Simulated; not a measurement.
# B2O6Li2Cd2, PBE: a self-consistent calculation at fixed positions

Program: an electronic-structure code (development build), plane waves with its own PAW datasets. The cell is strained, with displaced atoms. It was generated, and needn't be a real material.

## Input

Lengths are in Å, energies in eV and positions fractional. Keys for the starting density, mixing and convergence are left out.

```yaml
crystal:
  lattice:
    - [2.006764, 3.776512, 2.668812]
    - [6.241214, -0.075873, 0.066829]
    - [-0.09271, 0.066258, -5.207919]
  atoms:
    - { symbol: B, position: [0.195723, 0.746871, 0.930936] }
    - { symbol: B, position: [0.802418, 0.264866, 0.067204] }
    - { symbol: O, position: [0.376542, 0.818314, 0.86081] }
    - { symbol: O, position: [0.620949, 0.18812, 0.155613] }
    - { symbol: O, position: [0.267551, 0.712364, 0.216766] }
    - { symbol: O, position: [0.729774, 0.302987, 0.774946] }
    - { symbol: Li, position: [0.444248, 0.323485, 0.359931] }
    - { symbol: Li, position: [0.561418, 0.677032, 0.607368] }
    - { symbol: Cd, position: [0.152095, 0.254372, 0.747371] }
    - { symbol: Cd, position: [0.845919, 0.768651, 0.263023] }
    - { symbol: O, position: [0.027824, 0.324776, 0.278429] }
    - { symbol: O, position: [0.963474, 0.685871, 0.717463] }
kpoints:
  mp_grid: { grid: [5, 3, 4], shift: [0.5, 0.5, 0.5] }
magnetization:
  spin_polarized: false
scf:
  occupations: { method: gaussian, width: 0.0157 }
hamiltonian:
  pseudopotentials: { kind: paw }
  xc: pbe
basis:
  ecutwfc: 420
```

## Result

- Free energy: -20642.0392 eV per cell, -1720.1699 eV per atom (its zero depends on the PAW datasets)
- Energy extrapolated to zero smearing: -20642.0392 eV per cell
- Valence electrons: 88
- k-points at the start of the run: 30
- Spin: not polarised

Electrons near each atom are the smooth valence density's integral over a sphere (radii in Å: B 1.15, O 0.95, Li 1.40, Cd 1.40). The spheres may overlap, only waves up to 11 Å⁻¹ are summed, and the values aren't ionic charges.

| Atom | Electrons |
|---|---|
| B 1 | 5.96 |
| B 2 | 5.61 |
| O 3 | 5.91 |
| O 4 | 5.87 |
| O 5 | 5.95 |
| O 6 | 5.91 |
| Li 7 | 4.37 |
| Li 8 | 4.33 |
| Cd 9 | 18.90 |
| Cd 10 | 18.89 |
| O 11 | 5.97 |
| O 12 | 5.96 |

Long-wave Fourier components of the smooth valence density, as its integral over the cell times exp(-iG·r), in electrons:

| h k l | d, Å | Re | Im |
|---|---|---|---|
| 0 1 0 | 5.582 | -4.34 | 0.14 |
| 0 0 1 | 4.309 | 4.80 | -0.57 |
| 1 0 -1 | 4.306 | -23.7 | -2.37 |
| 1 1 0 | 4.138 | -13.7 | 1.12 |
| 1 1 -1 | 3.973 | -13.7 | 0.45 |
| 0 1 1 | 3.868 | 23.5 | -2.96 |
| 1 0 0 | 3.833 | 16.1 | 0.37 |
| 0 1 -1 | 3.086 | -14.1 | 1.23 |
| 1 -1 -1 | 3.033 | -5.06 | 0.67 |
| 1 2 0 | 2.976 | -14.0 | 2.61 |
| 0 2 0 | 2.791 | -48.4 | 5.16 |
| 1 2 -1 | 2.702 | 8.97 | -0.62 |
| 1 -1 0 | 2.655 | 4.25 | 0.75 |
| 0 2 1 | 2.635 | -1.30 | 0.64 |

This state isn't known to be the ground state.
